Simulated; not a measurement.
# K2NaF6Mo, PBE: a self-consistent calculation at fixed positions

Program: an electronic-structure code (development build), plane waves with its own PAW datasets. The cell is disordered. It was generated, and needn't be a real material.

## Input

Lengths are in Å, energies in eV and positions fractional. Keys for the starting density, mixing and convergence are left out.

```yaml
crystal:
  lattice:
    - [6.615526, -0.101869, -0.867908]
    - [1.105164, 5.471768, -0.026137]
    - [-1.106709, -0.136552, 4.97859]
  atoms:
    - { symbol: K, position: [0.364718, 0.975499, 0.866268] }
    - { symbol: K, position: [0.842985, 0.593022, 0.840612] }
    - { symbol: Na, position: [0.167153, 0.519483, 0.480125] }
    - { symbol: F, position: [0.084639, 0.981791, 0.354513] }
    - { symbol: F, position: [0.794797, 0.906742, 0.321754] }
    - { symbol: F, position: [0.700642, 0.202678, 0.939506] }
    - { symbol: F, position: [0.982057, 0.203977, 0.568836] }
    - { symbol: F, position: [0.745935, 0.397273, 0.227171] }
    - { symbol: F, position: [0.888832, 0.028532, 0.744016] }
    - { symbol: Mo, position: [0.562994, 0.215136, 0.453579] }
kpoints:
  mp_grid: { grid: [3, 4, 4], shift: [0.5, 0.5, 0.0] }
magnetization:
  spin_polarized: false
scf:
  occupations: { method: fermi_dirac }
  lower_state_search: "off"
hamiltonian:
  pseudopotentials: { kind: paw }
  xc: pbe
basis:
  ecutwfc: 420
```

## Result

- Free energy: -14355.3275 eV per cell, -1435.5327 eV per atom (its zero depends on the PAW datasets)
- Energy extrapolated to zero smearing: -14355.0797 eV per cell
- Valence electrons: 83
- k-points at the start of the run: 24
- Spin: not polarised

Electrons near each atom are the smooth valence density's integral over a sphere (radii in Å: K 1.40, Na 1.40, F 0.96, Mo 1.40). The spheres may overlap, only waves up to 11 Å⁻¹ are summed, and the values aren't ionic charges.

| Atom | Electrons |
|---|---|
| K 1 | 7.87 |
| K 2 | 7.87 |
| Na 3 | 8.25 |
| F 4 | 6.58 |
| F 5 | 6.61 |
| F 6 | 6.62 |
| F 7 | 6.65 |
| F 8 | 6.63 |
| F 9 | 6.64 |
| Mo 10 | 12.12 |

Long-wave Fourier components of the smooth valence density, as the integral over the cell of the density times exp(-iG·r), in electrons:

| h k l | d, Å | Re | Im |
|---|---|---|---|
| 1 0 0 | 6.183 | 9.54 | 19.3 |
| 0 1 0 | 5.489 | 12.8 | -18.2 |
| 0 0 1 | 4.795 | -15.6 | 0.83 |
| 1 0 -1 | 4.609 | -9.25 | 4.33 |
| 1 1 0 | 4.495 | 10.1 | 8.23 |
| 1 -1 0 | 3.801 | -9.23 | -6.05 |
| 1 1 -1 | 3.794 | -9.46 | -7.96 |
| 0 1 -1 | 3.634 | 0.03 | 4.30 |
| 0 1 1 | 3.589 | -0.09 | 10.6 |
| 1 -1 -1 | 3.313 | -0.88 | -6.05 |
| 1 0 1 | 3.293 | -5.67 | 9.85 |
| 2 0 -1 | 3.116 | 3.67 | 8.72 |
| 2 0 0 | 3.092 | -6.35 | -0.26 |
| 2 1 -1 | 2.942 | -1.72 | 13.4 |

This state isn't known to be the ground state.
